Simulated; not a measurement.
# Sn8Lu7Ag8, PBE: a self-consistent calculation at fixed positions

Program: an electronic-structure code (development build), plane waves with its own PAW datasets. The cell is a crystal's, with a point defect. It was generated, and needn't be a real material.

## Input

Lengths are in Å, energies in eV and positions fractional. Keys for the starting density, mixing and convergence are left out.

```yaml
crystal:
  lattice:
    - [4.699615, 0.022927, -7.365798]
    - [-4.601102, 8.13392, 0.037686]
    - [4.612191, 0.040351, 7.309768]
  atoms:
    - { symbol: Sn, position: [0.04393, 0.330196, 0.310947] }
    - { symbol: Sn, position: [0.022376, 0.834417, 0.319303] }
    - { symbol: Sn, position: [0.532961, 0.35096, 0.772911] }
    - { symbol: Sn, position: [0.525838, 0.841382, 0.782502] }
    - { symbol: Sn, position: [0.42535, 0.188386, 0.219526] }
    - { symbol: Sn, position: [0.419678, 0.639041, 0.223542] }
    - { symbol: Sn, position: [0.937681, 0.171474, 0.733841] }
    - { symbol: Sn, position: [0.973489, 0.671989, 0.706941] }
    - { symbol: Lu, position: [0.015629, 0.019858, 0.02814] }
    - { symbol: Lu, position: [0.028525, 0.511597, 0.003903] }
    - { symbol: Lu, position: [0.523498, 0.008072, 0.548395] }
    - { symbol: Lu, position: [0.507082, 0.504472, 0.514741] }
    - { symbol: Lu, position: [0.256805, 0.503927, 0.756844] }
    - { symbol: Lu, position: [0.701897, 0.983402, 0.219421] }
    - { symbol: Lu, position: [0.7408, 0.50806, 0.272686] }
    - { symbol: Ag, position: [0.299187, 0.321294, 0.99786] }
    - { symbol: Ag, position: [0.350765, 0.84867, 0.024977] }
    - { symbol: Ag, position: [0.83357, 0.368654, 0.562517] }
    - { symbol: Ag, position: [0.861006, 0.83438, 0.498634] }
    - { symbol: Ag, position: [0.242956, 0.162588, 0.44919] }
    - { symbol: Ag, position: [0.242255, 0.650565, 0.428182] }
    - { symbol: Ag, position: [0.730525, 0.180075, 0.953306] }
    - { symbol: Ag, position: [0.714165, 0.699864, 0.919008] }
kpoints:
  mp_grid: { grid: [3, 3, 3], shift: [0.0, 0.0, 0.0] }
magnetization:
  spin_polarized: false
scf:
  occupations: { method: fermi_dirac }
  lower_state_search: "off"
hamiltonian:
  pseudopotentials: { kind: paw }
  xc: pbe
basis:
  ecutwfc: 420
```

## Result

- Free energy: -212050.3023 eV per cell, -9219.5784 eV per atom (its zero depends on the PAW datasets)
- Energy extrapolated to zero smearing: -212050.1460 eV per cell
- Valence electrons: 439
- k-points at the start of the run: 14
- Spin: not polarised

Electrons near each atom are the smooth valence density's integral over a sphere (radii in Å: Sn 1.40, Lu 1.40, Ag 1.40). The spheres may overlap, only waves up to 11 Å⁻¹ are summed, and the values aren't ionic charges.

| Atom | Electrons |
|---|---|
| Sn 1 | 12.38 |
| Sn 2 | 12.36 |
| Sn 3 | 12.40 |
| Sn 4 | 12.52 |
| Sn 5 | 12.40 |
| Sn 6 | 12.44 |
| Sn 7 | 12.40 |
| Sn 8 | 12.43 |
| Lu 9 | 22.79 |
| Lu 10 | 22.82 |
| Lu 11 | 22.82 |
| Lu 12 | 22.91 |
| Lu 13 | 22.81 |
| Lu 14 | 22.83 |
| Lu 15 | 22.80 |
| Ag 16 | 18.24 |
| Ag 17 | 18.18 |
| Ag 18 | 18.24 |
| Ag 19 | 18.24 |
| Ag 20 | 18.25 |
| Ag 21 | 18.26 |
| Ag 22 | 18.15 |
| Ag 23 | 18.24 |

Long-wave Fourier components of the smooth valence density, as the integral over the cell of the density times exp(-iG·r), in electrons:

| h k l | d, Å | Re | Im |
|---|---|---|---|
| 0 1 0 | 8.165 | -26.8 | 1.49 |
| 1 0 -1 | 7.337 | 20.4 | 1.16 |
| 1 0 0 | 7.144 | -7.85 | 11.7 |
| 0 0 1 | 7.088 | -2.10 | -11.7 |
| 1 -1 0 | 7.087 | 2.92 | 29.4 |
| 0 1 -1 | 7.018 | 9.14 | 17.1 |
| 1 -1 -1 | 5.464 | 15.4 | 34.5 |
| 1 1 -1 | 5.451 | 9.66 | -1.85 |
| 1 -1 1 | 4.655 | -25.1 | 12.1 |
| 1 1 0 | 4.505 | -10.6 | 23.7 |
| 0 1 1 | 4.494 | 19.0 | -27.3 |
| 1 -2 0 | 4.462 | 4.26 | 18.0 |
| 0 2 -1 | 4.441 | -3.42 | 17.6 |
| 2 0 -1 | 4.209 | -4.33 | -37.4 |

This state isn't known to be the ground state.
